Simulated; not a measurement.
# PbK2Cl6, PBE: a self-consistent calculation at fixed positions

Program: an electronic-structure code (development build), plane waves with its own PAW datasets. The cell is a known structure type with other elements put in, at an estimated volume. It was generated, and needn't be a real material.

## Input

Lengths are in Å, energies in eV and positions fractional. Keys for the starting density, mixing and convergence are left out.

```yaml
crystal:
  lattice:
    - [0.0, 5.10994, 5.10994]
    - [5.10994, 0.0, 5.10994]
    - [5.10994, 5.10994, 0.0]
  atoms:
    - { symbol: Pb, position: [0.0, 0.0, 0.0] }
    - { symbol: K, position: [0.25, 0.25, 0.25] }
    - { symbol: K, position: [0.75, 0.75, 0.75] }
    - { symbol: Cl, position: [0.76, 0.24, 0.24] }
    - { symbol: Cl, position: [0.24, 0.76, 0.24] }
    - { symbol: Cl, position: [0.24, 0.76, 0.76] }
    - { symbol: Cl, position: [0.76, 0.24, 0.76] }
    - { symbol: Cl, position: [0.24, 0.24, 0.76] }
    - { symbol: Cl, position: [0.76, 0.76, 0.24] }
kpoints:
  mp_grid: { grid: [3, 3, 3], shift: [0.0, 0.0, 0.0] }
magnetization:
  spin_polarized: false
scf:
  occupations: { method: fermi_dirac, width: 0.0836 }
  lower_state_search: "off"
hamiltonian:
  pseudopotentials: { kind: paw }
  xc: pbe
basis:
  ecutwfc: 420
```

## Result

- Free energy: -21470.0766 eV per cell, -2385.5641 eV per atom (its zero depends on the PAW datasets)
- Energy extrapolated to zero smearing: -21470.0766 eV per cell
- Valence electrons: 74
- k-points at the start of the run: 4
- Spin: not polarised

Electrons near each atom are the smooth valence density's integral over a sphere (radii in Å: Pb 1.40, K 1.40, Cl 1.28). The spheres may overlap, only waves up to 11 Å⁻¹ are summed, and the values aren't ionic charges.

| Atom | Electrons |
|---|---|
| Pb 1 | 12.17 |
| K 2 | 7.77 |
| K 3 | 7.77 |
| Cl 4 | 6.23 |
| Cl 5 | 6.23 |
| Cl 6 | 6.23 |
| Cl 7 | 6.23 |
| Cl 8 | 6.23 |
| Cl 9 | 6.23 |

Long-wave Fourier components of the smooth valence density, as its integral over the cell times exp(-iG·r), in electrons:

| h k l | d, Å | Re | Im |
|---|---|---|---|
| 0 1 0 | 5.901 | 13.6 | 0.00 |
| 1 0 0 | 5.901 | 13.6 | 0.00 |
| 1 1 1 | 5.901 | 13.6 | 0.00 |
| 0 0 1 | 5.901 | 13.6 | 0.00 |
| 0 1 1 | 5.110 | 8.04 | 0.00 |
| 1 0 1 | 5.110 | 8.04 | 0.00 |
| 1 1 0 | 5.110 | 8.04 | 0.00 |
| 1 -1 0 | 3.613 | 11.6 | 0.00 |
| 1 2 1 | 3.613 | 11.6 | 0.00 |
| 2 1 1 | 3.613 | 11.6 | 0.00 |
| 0 1 -1 | 3.613 | 11.6 | 0.00 |
| 1 0 -1 | 3.613 | 11.6 | 0.00 |
| 1 1 2 | 3.613 | 11.6 | 0.00 |
| 0 2 1 | 3.081 | 7.13 | 0.00 |

This state isn't known to be the ground state.
